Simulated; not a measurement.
# KI, PBE: a self-consistent calculation at fixed positions

Program: an electronic-structure code (development build), plane waves with its own PAW datasets. The cell is strained, with displaced atoms. It was generated, and needn't be a real material.

## Input

Lengths are in Å, energies in eV and positions fractional. Keys for the starting density, mixing and convergence are left out.

```yaml
crystal:
  lattice:
    - [0.132385, 3.569897, 3.330067]
    - [3.591759, 0.025682, 3.43677]
    - [3.586239, 3.671081, 0.031201]
  atoms:
    - { symbol: K, position: [0.990908, 0.991796, 0.004809] }
    - { symbol: I, position: [0.520222, 0.483592, 0.511654] }
kpoints:
  mp_grid: { grid: [5, 5, 5], shift: [0.5, 0.0, 0.0] }
magnetization:
  spin_polarized: false
scf:
  occupations: { method: fermi_dirac }
  lower_state_search: "off"
hamiltonian:
  pseudopotentials: { kind: paw }
  xc: pbe
basis:
  ecutwfc: 420
```

## Result

- Free energy: -9053.6422 eV per cell, -4526.8211 eV per atom (its zero depends on the PAW datasets)
- Energy extrapolated to zero smearing: -9053.6422 eV per cell
- Valence electrons: 26
- k-points at the start of the run: 63
- Spin: not polarised

Electrons near each atom are the smooth valence density's integral over a sphere (radii in Å: K 1.40, I 1.40). The spheres may overlap, only waves up to 11 Å⁻¹ are summed, and the values aren't ionic charges.

| Atom | Electrons |
|---|---|
| K 1 | 7.83 |
| I 2 | 15.15 |

Long-wave Fourier components of the smooth valence density, as its integral over the cell times exp(-iG·r), in electrons:

| h k l | d, Å | Re | Im |
|---|---|---|---|
| 1 1 1 | 4.107 | -6.36 | 1.73 |
| 0 1 0 | 4.073 | -6.31 | -0.98 |
| 0 0 1 | 4.054 | -6.32 | 0.74 |
| 1 0 0 | 3.905 | -6.10 | 1.92 |
| 1 0 1 | 3.605 | 17.3 | -2.18 |
| 0 1 1 | 3.519 | 17.2 | 0.47 |
| 1 1 0 | 3.365 | 16.6 | 0.33 |
| 1 1 2 | 2.565 | 12.8 | -1.26 |
| 0 1 -1 | 2.488 | 12.4 | 1.81 |
| 1 2 1 | 2.483 | 12.5 | 0.58 |
| 1 -1 0 | 2.474 | 12.2 | -1.88 |
| 2 1 1 | 2.433 | 12.0 | -1.28 |
| 1 0 -1 | 2.384 | 11.9 | -0.09 |
| 1 0 2 | 2.182 | -3.47 | 1.93 |

This state isn't known to be the ground state.
